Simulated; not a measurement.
# P10La2, a composed functional: a self-consistent calculation at fixed positions

Program: an electronic-structure code (development build), plane waves with its own PAW datasets. The cell matches entry 1531299 of the Crystallography Open Database, at 0.997 times its volume per atom.

## Input

Lengths are in Å, energies in eV and positions fractional. Keys for the starting density, mixing and convergence are left out.

```yaml
crystal:
  lattice:
    - [4.880291, 0.0, 0.0]
    - [0.0, 9.663676, 0.0]
    - [-1.47208, 0.0, 5.373635]
  atoms:
    - { symbol: P, position: [0.2097, 0.25, 0.5715] }
    - { symbol: P, position: [0.7903, 0.75, 0.4285] }
    - { symbol: La, position: [0.45164, 0.25, 0.12384] }
    - { symbol: La, position: [0.54836, 0.75, 0.87616] }
    - { symbol: P, position: [0.7937, 0.042, 0.8909] }
    - { symbol: P, position: [0.2063, 0.542, 0.1091] }
    - { symbol: P, position: [0.2063, 0.958, 0.1091] }
    - { symbol: P, position: [0.7937, 0.458, 0.8909] }
    - { symbol: P, position: [0.8789, 0.0899, 0.5371] }
    - { symbol: P, position: [0.1211, 0.5899, 0.4629] }
    - { symbol: P, position: [0.1211, 0.9101, 0.4629] }
    - { symbol: P, position: [0.8789, 0.4101, 0.5371] }
kpoints:
  mp_grid: { grid: [4, 2, 4], shift: [0.5, 0.5, 0.5] }
magnetization:
  spin_polarized: false
scf:
  occupations: { method: fermi_dirac }
  lower_state_search: "off"
hamiltonian:
  pseudopotentials: { kind: paw }
  xc: { exchange: r2scan, correlation: pbe }
basis:
  ecutwfc: 500
```

## Result

- Free energy: -20128.9672 eV per cell, -1677.4139 eV per atom (its zero depends on the PAW datasets)
- Energy extrapolated to zero smearing: -20128.9626 eV per cell
- Valence electrons: 72
- k-points at the start of the run: 8
- Spin: not polarised

Electrons near each atom are the smooth valence density's integral over a sphere (radii in Å: P 1.39, La 1.40). The spheres may overlap, only waves up to 11 Å⁻¹ are summed, and the values aren't ionic charges.

| Atom | Electrons |
|---|---|
| P 1 | 4.78 |
| P 2 | 4.78 |
| La 3 | 8.15 |
| La 4 | 8.15 |
| P 5 | 4.76 |
| P 6 | 4.76 |
| P 7 | 4.76 |
| P 8 | 4.76 |
| P 9 | 4.91 |
| P 10 | 4.91 |
| P 11 | 4.91 |
| P 12 | 4.91 |

Long-wave Fourier components of the smooth valence density, as its integral over the cell times exp(-iG·r), in electrons:

| h k l | d, Å | Re | Im |
|---|---|---|---|
| 0 0 1 | 5.374 | 1.65 | 0.00 |
| 0 2 0 | 4.832 | -3.51 | 0.00 |
| 1 0 0 | 4.707 | 1.24 | 0.00 |
| 0 1 1 | 4.696 | -3.07 | 0.00 |
| 0 1 -1 | 4.696 | 3.07 | 0.00 |
| 1 1 0 | 4.232 | -2.14 | 0.00 |
| 1 -1 0 | 4.232 | 2.14 | 0.00 |
| 1 0 -1 | 4.121 | -6.09 | 0.00 |
| 1 1 -1 | 3.791 | -8.72 | 0.00 |
| 1 -1 -1 | 3.791 | 8.72 | 0.00 |
| 0 2 1 | 3.593 | -0.30 | 0.00 |
| 0 2 -1 | 3.593 | -0.30 | 0.00 |
| 1 2 0 | 3.372 | 12.6 | 0.00 |
| 1 -2 0 | 3.372 | 12.6 | 0.00 |

This state isn't known to be the ground state.
